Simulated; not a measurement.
# NBaAg2Se4, PBE: a self-consistent calculation at fixed positions

Program: an electronic-structure code (development build), plane waves with its own PAW datasets. The cell is a known structure type with other elements put in, at an estimated volume. It was generated, and needn't be a real material.

## Input

Lengths are in Å, energies in eV and positions fractional. Keys for the starting density, mixing and convergence are left out.

```yaml
crystal:
  lattice:
    - [-3.481416, 3.582534, 4.070859]
    - [3.481416, -3.582534, 4.070859]
    - [3.481416, 3.582534, -4.070859]
  atoms:
    - { symbol: "N", position: [0.5, 0.5, 0.0] }
    - { symbol: Ba, position: [0.0, 0.0, 0.0] }
    - { symbol: Ag, position: [0.7092, 0.2092, 0.5] }
    - { symbol: Ag, position: [0.2908, 0.7908, 0.5] }
    - { symbol: Se, position: [0.85125, 0.85325, 0.384] }
    - { symbol: Se, position: [0.46925, 0.46725, 0.616] }
    - { symbol: Se, position: [0.14875, 0.53275, 0.002] }
    - { symbol: Se, position: [0.53075, 0.14675, 0.998] }
kpoints:
  mp_grid: { grid: [4, 4, 4], shift: [0.0, 0.0, 0.0] }
magnetization:
  spin_polarized: false
scf:
  occupations: { method: methfessel_paxton, width: 0.1312 }
  lower_state_search: "off"
hamiltonian:
  pseudopotentials: { kind: paw }
  xc: pbe
basis:
  ecutwfc: 420
```

## Result

- Free energy: -43391.7740 eV per cell, -5423.9717 eV per atom (its zero depends on the PAW datasets)
- Energy extrapolated to zero smearing: -43391.7728 eV per cell
- Valence electrons: 117
- k-points at the start of the run: 18
- Spin: not polarised

Electrons near each atom are the smooth valence density's integral over a sphere (radii in Å: N 1.02, Ba 1.40, Ag 1.40, Se 1.40). The spheres may overlap, only waves up to 11 Å⁻¹ are summed, and the values aren't ionic charges.

| Atom | Electrons |
|---|---|
| N 1 | 4.33 |
| Ba 2 | 7.34 |
| Ag 3 | 18.00 |
| Ag 4 | 18.00 |
| Se 5 | 14.88 |
| Se 6 | 14.88 |
| Se 7 | 14.88 |
| Se 8 | 14.88 |

Long-wave Fourier components of the smooth valence density, as its integral over the cell times exp(-iG·r), in electrons:

| h k l | d, Å | Re | Im |
|---|---|---|---|
| 0 1 -1 | 5.379 | -16.8 | 0.00 |
| 1 0 0 | 5.379 | -16.8 | 0.00 |
| 1 0 -1 | 5.292 | 0.29 | 0.00 |
| 0 1 0 | 5.292 | 0.29 | 0.00 |
| 1 -1 0 | 4.993 | -14.7 | 0.00 |
| 0 0 1 | 4.993 | -14.7 | 0.00 |
| 1 1 -1 | 4.071 | -38.8 | 0.00 |
| 1 -1 1 | 3.583 | 0.81 | 0.00 |
| 1 -1 -1 | 3.481 | -0.13 | 0.00 |
| 2 0 -1 | 3.155 | 27.3 | -35.3 |
| 0 2 -1 | 3.155 | 27.3 | -35.3 |
| 1 1 0 | 3.155 | 27.3 | 35.3 |
| 1 1 -2 | 3.155 | 27.3 | 35.3 |
| 0 1 -2 | 2.967 | 12.4 | -23.1 |

This state isn't known to be the ground state.
